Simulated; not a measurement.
# Si6Cr3Yb2P2, a composed functional: a self-consistent calculation at fixed positions

Program: an electronic-structure code (development build), plane waves with its own PAW datasets. The cell is a stack of two films. It was generated, and needn't be a real material.

## Input

Lengths are in Å, energies in eV and positions fractional. Keys for the starting density, mixing and convergence are left out.

```yaml
crystal:
  lattice:
    - [4.169154, 0.004192, 0.013091]
    - [2.080947, -3.661144, 0.023311]
    - [0.042612, -0.063013, 13.995615]
  atoms:
    - { symbol: Si, position: [0.366099, 0.105612, 0.091036] }
    - { symbol: Si, position: [0.511615, 0.788903, 0.439421] }
    - { symbol: Si, position: [0.360042, 0.605768, 0.26132] }
    - { symbol: Si, position: [0.028648, 0.774208, 0.085456] }
    - { symbol: Si, position: [0.866129, 0.108425, 0.43835] }
    - { symbol: Si, position: [0.030067, 0.271027, 0.266501] }
    - { symbol: Cr, position: [0.679632, 0.446472, 0.087361] }
    - { symbol: Cr, position: [0.210713, 0.425406, 0.438913] }
    - { symbol: Cr, position: [0.688322, 0.947132, 0.260258] }
    - { symbol: Yb, position: [0.94136, 0.674597, 0.613358] }
    - { symbol: Yb, position: [0.263402, 0.006907, 0.824745] }
    - { symbol: P, position: [0.593231, 0.34424, 0.720131] }
    - { symbol: P, position: [0.916844, 0.688597, 0.9251] }
kpoints:
  mp_grid: { grid: [5, 5, 2], shift: [0.5, 0.0, 0.0] }
magnetization:
  spin_polarized: false
scf:
  occupations: { method: fermi_dirac }
  lower_state_search: "off"
hamiltonian:
  pseudopotentials: { kind: paw }
  xc:
    exchange: { pbe: { weight: 1.0, kappa: 0.718, mu: 0.1539 } }
    correlation: pbesol
basis:
  ecutwfc: 420
```

## Result

- Free energy: -42767.5868 eV per cell, -3289.8144 eV per atom (its zero depends on the PAW datasets)
- Energy extrapolated to zero smearing: -42767.3583 eV per cell
- Valence electrons: 124
- k-points at the start of the run: 26
- Spin: not polarised

Electrons near each atom are the smooth valence density's integral over a sphere (radii in Å: Si 1.40, Cr 1.40, Yb 1.40, P 1.39). The spheres may overlap, only waves up to 11 Å⁻¹ are summed, and the values aren't ionic charges.

| Atom | Electrons |
|---|---|
| Si 1 | 3.78 |
| Si 2 | 3.82 |
| Si 3 | 3.87 |
| Si 4 | 3.92 |
| Si 5 | 3.82 |
| Si 6 | 3.87 |
| Cr 7 | 13.84 |
| Cr 8 | 13.99 |
| Cr 9 | 13.97 |
| Yb 10 | 22.10 |
| Yb 11 | 22.07 |
| P 12 | 4.54 |
| P 13 | 4.46 |

Long-wave Fourier components of the smooth valence density, as its integral over the cell times exp(-iG·r), in electrons:

| h k l | d, Å | Re | Im |
|---|---|---|---|
| 0 0 1 | 13.995 | -6.92 | 2.84 |
| 0 0 2 | 6.997 | -7.75 | -3.17 |
| 0 0 3 | 4.665 | -11.3 | -1.33 |
| 0 1 0 | 3.663 | -0.25 | 11.3 |
| 1 0 0 | 3.627 | 10.0 | -1.61 |
| 1 1 0 | 3.620 | -20.7 | 3.84 |
| 0 1 1 | 3.552 | 4.26 | -1.06 |
| 0 1 -1 | 3.536 | 22.2 | -16.3 |
| 1 1 1 | 3.513 | 30.4 | -32.3 |
| 1 0 1 | 3.511 | 2.51 | 15.5 |
| 1 0 -1 | 3.510 | -34.7 | -10.8 |
| 0 0 4 | 3.499 | -15.9 | -19.2 |
| 1 1 -1 | 3.497 | 5.83 | -22.9 |
| 0 1 2 | 3.257 | -14.4 | 23.1 |

This state isn't known to be the ground state.
